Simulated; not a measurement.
# B8Os6Sc2, r2SCAN: a self-consistent calculation at fixed positions

Program: an electronic-structure code (development build), plane waves with its own PAW datasets. The cell is a slab in vacuum. It was generated, and needn't be a real material.

## Input

Lengths are in Å, energies in eV and positions fractional. Keys for the starting density, mixing and convergence are left out.

```yaml
crystal:
  lattice:
    - [2.865716, 0.0, 0.0]
    - [-0.525015, 9.757618, 0.0]
    - [0.0, 0.0, 17.822626]
  atoms:
    - { symbol: B, position: [0.418726, 0.754466, 0.044177] }
    - { symbol: B, position: [0.953597, 0.268511, 0.177669] }
    - { symbol: Os, position: [0.924671, 0.399555, 0.083564] }
    - { symbol: Os, position: [0.463803, 0.901201, 0.145451] }
    - { symbol: Os, position: [0.426497, 0.620928, 0.143628] }
    - { symbol: Os, position: [0.944758, 0.109825, 0.082599] }
    - { symbol: B, position: [0.973337, 0.765893, 0.186858] }
    - { symbol: B, position: [0.433255, 0.245877, 0.038276] }
    - { symbol: Sc, position: [0.963941, 0.024986, 0.270595] }
    - { symbol: Sc, position: [0.973827, 0.528202, 0.271275] }
    - { symbol: B, position: [0.962893, 0.894782, 0.055167] }
    - { symbol: B, position: [0.448141, 0.408187, 0.175783] }
    - { symbol: B, position: [0.451872, 0.128729, 0.174304] }
    - { symbol: B, position: [0.932875, 0.619145, 0.048391] }
    - { symbol: Os, position: [0.449527, 0.769818, 0.275837] }
    - { symbol: Os, position: [0.473956, 0.276609, 0.264171] }
kpoints:
  mp_grid: { grid: [6, 2, 1], shift: [0.5, 0.5, 0.0] }
magnetization:
  spin_polarized: false
scf:
  occupations: { method: fermi_dirac }
  lower_state_search: "off"
hamiltonian:
  pseudopotentials: { kind: paw }
  xc: r2scan
basis:
  ecutwfc: 500
```

## Result

- Free energy: -73913.2980 eV per cell, -4619.5811 eV per atom (its zero depends on the PAW datasets)
- Energy extrapolated to zero smearing: -73913.1239 eV per cell
- Valence electrons: 142
- k-points at the start of the run: 6
- Spin: not polarised

Electrons near each atom are the smooth valence density's integral over a sphere (radii in Å: B 1.15, Os 1.40, Sc 1.40). The spheres may overlap, only waves up to 11 Å⁻¹ are summed, and the values aren't ionic charges.

| Atom | Electrons |
|---|---|
| B 1 | 2.89 |
| B 2 | 3.52 |
| Os 3 | 15.33 |
| Os 4 | 15.64 |
| Os 5 | 15.54 |
| Os 6 | 15.45 |
| B 7 | 3.73 |
| B 8 | 2.99 |
| Sc 9 | 9.77 |
| Sc 10 | 9.84 |
| B 11 | 3.00 |
| B 12 | 3.48 |
| B 13 | 3.31 |
| B 14 | 2.88 |
| Os 15 | 15.09 |
| Os 16 | 15.38 |

Long-wave Fourier components of the smooth valence density, as its integral over the cell times exp(-iG·r), in electrons:

| h k l | d, Å | Re | Im |
|---|---|---|---|
| 0 0 1 | 17.823 | 56.1 | -107 |
| 0 1 0 | 9.758 | 0.03 | 1.04 |
| 0 0 2 | 8.911 | -38.4 | -56.5 |
| 0 1 1 | 8.559 | 4.44 | -3.65 |
| 0 1 -1 | 8.559 | -3.85 | -3.77 |
| 0 1 2 | 6.580 | -0.01 | -9.12 |
| 0 1 -2 | 6.580 | 0.65 | -8.09 |
| 0 0 3 | 5.941 | -11.2 | -1.00 |
| 0 1 3 | 5.074 | -6.32 | -8.60 |
| 0 1 -3 | 5.074 | 5.22 | -7.27 |
| 0 2 0 | 4.879 | -4.44 | 1.45 |
| 0 2 1 | 4.706 | 6.41 | 4.50 |
| 0 2 -1 | 4.706 | 2.52 | -6.25 |
| 0 0 4 | 4.456 | 3.56 | -28.7 |

This state isn't known to be the ground state.
